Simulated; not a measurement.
# Pb2Ti2O6, PBE +U: a self-consistent calculation at fixed positions

Program: an electronic-structure code (development build), plane waves with its own PAW datasets. The cell matches entry 2107524 of the Crystallography Open Database, at 1.012 times its volume per atom.

## Input

Lengths are in Å, energies in eV and positions fractional. Keys for the starting density, mixing and convergence are left out.

```yaml
crystal:
  lattice:
    - [3.93640769, 0.0, 0.0]
    - [0.0, 3.93640769, 0.0]
    - [0.0, 0.0, 8.23703172]
  atoms:
    - { symbol: Pb, position: [0.0, 0.0, 0.0] }
    - { symbol: Pb, position: [0.0, 0.0, 0.5] }
    - { symbol: Ti, position: [0.5, 0.5, 0.26625] }
    - { symbol: Ti, position: [0.5, 0.5, 0.76625] }
    - { symbol: O, position: [0.5, 0.5, 0.048] }
    - { symbol: O, position: [0.5, 0.5, 0.548] }
    - { symbol: O, position: [0.5, 0.0, 0.298] }
    - { symbol: O, position: [0.5, 0.0, 0.798] }
    - { symbol: O, position: [0.0, 0.5, 0.298] }
    - { symbol: O, position: [0.0, 0.5, 0.798] }
kpoints:
  mp_grid: { grid: [5, 5, 3], shift: [0.0, 0.0, 0.0] }
magnetization:
  spin_polarized: true
scf:
  occupations: { method: fermi_dirac }
hamiltonian:
  pseudopotentials: { kind: paw }
  xc: pbe
  hubbard:
    projectors: atomic
    sites: [{ species: Ti, l: d, u: 5.58, j: 0.96 }]
basis:
  ecutwfc: 420
```

## Result

- Free energy: -32214.4002 eV per cell, -3221.4400 eV per atom (its zero depends on the PAW datasets)
- Energy extrapolated to zero smearing: -32214.4002 eV per cell
- Valence electrons: 88
- k-points at the start of the run: 12
- Spin: collinear, with every site's spin moment under 0.01 μB

Electrons near each atom are the smooth valence density's integral over a sphere (radii in Å: Pb 1.40, Ti 1.40, O 0.95). The spheres may overlap, only waves up to 11 Å⁻¹ are summed, and the values aren't ionic charges.

| Atom | Electrons |
|---|---|
| Pb 1 | 11.81 |
| Pb 2 | 11.81 |
| Ti 3 | 11.86 |
| Ti 4 | 11.86 |
| O 5 | 5.70 |
| O 6 | 5.70 |
| O 7 | 5.71 |
| O 8 | 5.71 |
| O 9 | 5.71 |
| O 10 | 5.71 |

Long-wave Fourier components of the smooth valence density, as its integral over the cell times exp(-iG·r), in electrons:

| h k l | d, Å | Re | Im |
|---|---|---|---|
| 0 0 2 | 4.119 | -6.47 | 9.34 |
| 0 1 0 | 3.936 | -8.61 | 0.00 |
| 1 0 0 | 3.936 | -8.61 | 0.00 |
| 0 1 2 | 2.846 | 20.3 | 2.18 |
| 0 1 -2 | 2.846 | 20.3 | -2.18 |
| 1 0 2 | 2.846 | 20.3 | 2.18 |
| 1 0 -2 | 2.846 | 20.3 | -2.18 |
| 1 1 0 | 2.784 | 18.5 | 0.00 |
| 1 -1 0 | 2.784 | 18.5 | 0.00 |
| 1 1 2 | 2.306 | 17.7 | -10.2 |
| 1 1 -2 | 2.306 | 17.7 | 10.2 |
| 1 -1 2 | 2.306 | 17.7 | -10.2 |
| 1 -1 -2 | 2.306 | 17.7 | 10.2 |
| 0 0 4 | 2.059 | 24.8 | -21.8 |

This state isn't known to be the ground state.
